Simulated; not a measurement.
# Fe6Sn2S2, a composed functional: a self-consistent calculation at fixed positions

Program: an electronic-structure code (development build), plane waves with its own PAW datasets. The cell is a known structure type with other elements put in, then strained and with its atoms displaced. It was generated, and needn't be a real material.

## Input

Lengths are in Å, energies in eV and positions fractional. Keys for the starting density, mixing and convergence are left out.

```yaml
crystal:
  lattice:
    - [0.002795, 6.113368, 0.002872]
    - [6.087895, 0.002795, -0.088854]
    - [3.108177, 3.056051, -4.3015]
  atoms:
    - { symbol: Fe, position: [0.242272, 0.237306, 0.494113] }
    - { symbol: Fe, position: [0.755082, 0.781401, 0.498812] }
    - { symbol: Fe, position: [0.253124, 0.257317, 0.975172] }
    - { symbol: Fe, position: [0.23395, 0.736388, 0.025788] }
    - { symbol: Fe, position: [0.731478, 0.731697, 0.031976] }
    - { symbol: Fe, position: [0.759326, 0.261557, 0.990979] }
    - { symbol: Sn, position: [0.256041, 0.742328, 0.506415] }
    - { symbol: Sn, position: [0.746976, 0.254348, 0.501959] }
    - { symbol: S, position: [0.007235, 0.992691, 0.005562] }
    - { symbol: S, position: [0.499837, 0.500409, 0.999427] }
kpoints:
  mp_grid: { grid: [4, 4, 4], shift: [0.0, 0.5, 0.0] }
magnetization:
  spin_polarized: false
scf:
  occupations: { method: fermi_dirac, width: 0.0291 }
  lower_state_search: "off"
hamiltonian:
  pseudopotentials: { kind: paw }
  xc: { exchange: r2scan, correlation: pbesol }
basis:
  ecutwfc: 500
```

## Result

- Free energy: -40843.4275 eV per cell, -4084.3427 eV per atom (its zero depends on the PAW datasets)
- Energy extrapolated to zero smearing: -40843.4007 eV per cell
- Valence electrons: 136
- k-points at the start of the run: 32
- Spin: not polarised

Electrons near each atom are the smooth valence density's integral over a sphere (radii in Å: Fe 1.40, Sn 1.40, S 1.32). The spheres may overlap, only waves up to 11 Å⁻¹ are summed, and the values aren't ionic charges.

| Atom | Electrons |
|---|---|
| Fe 1 | 15.86 |
| Fe 2 | 15.91 |
| Fe 3 | 15.88 |
| Fe 4 | 15.92 |
| Fe 5 | 15.80 |
| Fe 6 | 15.76 |
| Sn 7 | 12.09 |
| Sn 8 | 12.09 |
| S 9 | 6.32 |
| S 10 | 6.27 |

Long-wave Fourier components of the smooth valence density, as its integral over the cell times exp(-iG·r), in electrons:

| h k l | d, Å | Re | Im |
|---|---|---|---|
| 0 1 1 | 5.021 | -0.16 | 0.19 |
| 1 0 0 | 4.968 | 0.83 | -0.24 |
| 1 0 1 | 4.964 | 1.66 | -0.36 |
| 0 1 0 | 4.884 | -1.45 | -0.12 |
| 1 1 1 | 4.315 | 13.5 | -2.68 |
| 1 -1 0 | 4.311 | 13.8 | 1.84 |
| 0 0 1 | 4.257 | 13.3 | -2.19 |
| 1 -1 -1 | 3.062 | -1.39 | -1.85 |
| 1 1 2 | 3.062 | -0.51 | -3.61 |
| 2 0 1 | 3.057 | -1.49 | -1.70 |
| 0 2 1 | 3.043 | -2.51 | -2.23 |
| 1 1 0 | 3.001 | -1.17 | -0.11 |
| 1 -1 1 | 2.997 | -1.80 | -2.47 |
| 1 2 2 | 2.615 | -10.6 | 0.26 |

This state isn't known to be the ground state.
